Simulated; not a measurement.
# Cl6Zr2Sc6Sb2Fe, r2SCAN: a self-consistent calculation at fixed positions

Program: an electronic-structure code (development build), plane waves with its own PAW datasets. The cell is a stack of two films. It was generated, and needn't be a real material.

## Input

Lengths are in Å, energies in eV and positions fractional. Keys for the starting density, mixing and convergence are left out.

```yaml
crystal:
  lattice:
    - [4.139312, 0.015379, -0.000521]
    - [-0.028267, -7.59948, 0.001839]
    - [-0.001739, -0.003342, 13.774096]
  atoms:
    - { symbol: Cl, position: [0.353728, 0.305872, 0.030776] }
    - { symbol: Cl, position: [0.859441, 0.676412, 0.319344] }
    - { symbol: Cl, position: [0.349862, 0.329124, 0.274727] }
    - { symbol: Cl, position: [0.85241, 0.093227, 0.407507] }
    - { symbol: Cl, position: [0.364843, 0.71581, 0.138054] }
    - { symbol: Cl, position: [0.817947, 0.063484, 0.180578] }
    - { symbol: Zr, position: [0.34566, 0.959785, 0.306865] }
    - { symbol: Zr, position: [0.861647, 0.457915, 0.142716] }
    - { symbol: Sc, position: [0.54584, 0.604319, 0.827483] }
    - { symbol: Sc, position: [0.53074, 0.597105, 0.595502] }
    - { symbol: Sc, position: [0.572126, 0.948398, 0.71467] }
    - { symbol: Sb, position: [0.541313, 0.206935, 0.878571] }
    - { symbol: Sb, position: [0.566602, 0.199789, 0.539351] }
    - { symbol: Sc, position: [0.033554, 0.908139, 0.512456] }
    - { symbol: Sc, position: [0.063044, 0.904599, 0.909724] }
    - { symbol: Sc, position: [0.035693, 0.321666, 0.71482] }
    - { symbol: Fe, position: [0.04024, 0.72077, 0.716027], spin: 4.0 }
kpoints:
  mp_grid: { grid: [4, 3, 2], shift: [0.0, 0.5, 0.0] }
magnetization:
  spin_polarized: true
scf:
  occupations: { method: fermi_dirac }
hamiltonian:
  pseudopotentials: { kind: paw }
  xc: r2scan
basis:
  ecutwfc: 500
```

## Result

- Free energy: -45229.3599 eV per cell, -2660.5506 eV per atom (its zero depends on the PAW datasets)
- Energy extrapolated to zero smearing: -45229.1932 eV per cell
- Valence electrons: 178
- k-points at the start of the run: 14
- Spin: collinear
- Total spin moment of the cell: about 2.5 μB

Electrons near each atom are the smooth valence density's integral over a sphere (radii in Å: Cl 1.28, Zr 1.40, Sc 1.40, Sb 1.40, Fe 1.40). The spheres may overlap, only waves up to 11 Å⁻¹ are summed, and the values aren't ionic charges. The spin moments are the program's own, from other spheres that don't overlap.

| Atom | Electrons | Spin moment, μB |
|---|---|---|
| Cl 1 | 6.33 | 0.00 |
| Cl 2 | 6.19 | -0.01 |
| Cl 3 | 6.23 | 0.01 |
| Cl 4 | 6.59 | 0.00 |
| Cl 5 | 6.22 | 0.01 |
| Cl 6 | 6.24 | 0.01 |
| Zr 7 | 9.76 | 0.38 |
| Zr 8 | 9.70 | 0.97 |
| Sc 9 | 9.46 | -0.19 |
| Sc 10 | 9.39 | -0.39 |
| Sc 11 | 9.51 | -0.24 |
| Sb 12 | 13.28 | 0.00 |
| Sb 13 | 13.30 | 0.01 |
| Sc 14 | 9.72 | -0.09 |
| Sc 15 | 9.29 | 0.03 |
| Sc 16 | 9.30 | -0.25 |
| Fe 17 | 15.53 | 2.52 |

Long-wave Fourier components of the smooth valence density, as its integral over the cell times exp(-iG·r), in electrons:

| h k l | d, Å | Re | Im |
|---|---|---|---|
| 0 0 1 | 13.774 | -9.60 | 22.8 |
| 0 1 0 | 7.599 | 12.4 | -0.02 |
| 0 0 2 | 6.887 | -23.8 | -5.40 |
| 0 1 1 | 6.655 | -22.1 | -8.60 |
| 0 1 -1 | 6.652 | -3.71 | -2.04 |
| 0 1 2 | 5.104 | 14.7 | 1.78 |
| 0 1 -2 | 5.102 | 4.92 | -38.9 |
| 0 0 3 | 4.591 | -10.6 | 6.87 |
| 1 0 0 | 4.139 | -8.19 | 4.88 |
| 1 0 -1 | 3.964 | -0.34 | -2.00 |
| 1 0 1 | 3.964 | -4.02 | -8.48 |
| 0 1 3 | 3.931 | 11.1 | 18.9 |
| 0 1 -3 | 3.929 | -11.8 | 1.95 |
| 0 2 0 | 3.800 | -13.1 | -5.18 |

This state isn't known to be the ground state.
